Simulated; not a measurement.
# Fe9Rb3, PBEsol: a self-consistent calculation at fixed positions

Program: an electronic-structure code (development build), plane waves with its own PAW datasets. The cell is a known structure type with other elements put in, at an estimated volume. It was generated, and needn't be a real material.

## Input

Lengths are in Å, energies in eV and positions fractional. Keys for the starting density, mixing and convergence are left out.

```yaml
crystal:
  lattice:
    - [5.549096, 0.0, 0.0]
    - [-2.774548, 4.805659, 0.0]
    - [-2.774548, 1.601886, 8.839461]
  atoms:
    - { symbol: Fe, position: [0.6659, 0.3341, 0.9977] }
    - { symbol: Fe, position: [0.3341, 0.6659, 0.0023] }
    - { symbol: Fe, position: [0.5837, 0.4163, 0.2442] }
    - { symbol: Fe, position: [0.5837, 0.9232, 0.2442] }
    - { symbol: Fe, position: [0.0768, 0.4163, 0.2442] }
    - { symbol: Fe, position: [0.4163, 0.5837, 0.7558] }
    - { symbol: Fe, position: [0.9232, 0.5837, 0.7558] }
    - { symbol: Fe, position: [0.4163, 0.0768, 0.7558] }
    - { symbol: Rb, position: [0.1414, 0.8586, 0.4242] }
    - { symbol: Rb, position: [0.8586, 0.1414, 0.5758] }
    - { symbol: Fe, position: [0.5, 0.5, 0.5] }
    - { symbol: Rb, position: [0.0, 0.0, 0.0] }
kpoints:
  mp_grid: { grid: [4, 4, 2], shift: [0.0, 0.0, 0.5] }
magnetization:
  spin_polarized: false
scf:
  occupations: { method: fermi_dirac }
  lower_state_search: "off"
hamiltonian:
  pseudopotentials: { kind: paw }
  xc: pbesol
basis:
  ecutwfc: 420
```

## Result

- Free energy: -49669.5148 eV per cell, -4139.1262 eV per atom (its zero depends on the PAW datasets)
- Energy extrapolated to zero smearing: -49668.7661 eV per cell
- Valence electrons: 171
- k-points at the start of the run: 10
- Spin: not polarised

Electrons near each atom are the smooth valence density's integral over a sphere (radii in Å: Fe 1.40, Rb 1.40). The spheres may overlap, only waves up to 11 Å⁻¹ are summed, and the values aren't ionic charges.

| Atom | Electrons |
|---|---|
| Fe 1 | 15.27 |
| Fe 2 | 15.27 |
| Fe 3 | 15.29 |
| Fe 4 | 15.29 |
| Fe 5 | 15.29 |
| Fe 6 | 15.29 |
| Fe 7 | 15.29 |
| Fe 8 | 15.29 |
| Rb 9 | 7.58 |
| Rb 10 | 7.58 |
| Fe 11 | 15.27 |
| Rb 12 | 7.56 |

Long-wave Fourier components of the smooth valence density, as its integral over the cell times exp(-iG·r), in electrons:

| h k l | d, Å | Re | Im |
|---|---|---|---|
| 0 0 1 | 8.839 | 12.4 | 0.00 |
| 1 0 0 | 4.729 | -36.7 | 0.00 |
| 1 -1 -1 | 4.729 | -36.7 | 0.00 |
| 0 1 0 | 4.729 | -36.7 | 0.00 |
| 1 0 -1 | 4.518 | -11.6 | 0.00 |
| 0 1 1 | 4.518 | -11.6 | 0.00 |
| 1 -1 0 | 4.518 | -11.6 | 0.00 |
| 0 0 2 | 4.420 | -27.3 | 0.00 |
| 1 0 1 | 3.891 | 8.23 | 0.00 |
| 1 -1 -2 | 3.891 | 8.23 | 0.00 |
| 0 1 -1 | 3.891 | 8.23 | 0.00 |
| 0 1 2 | 3.561 | -2.04 | 0.00 |
| 1 0 -2 | 3.561 | -2.04 | 0.00 |
| 1 -1 1 | 3.561 | -2.04 | 0.00 |

This state isn't known to be the ground state.
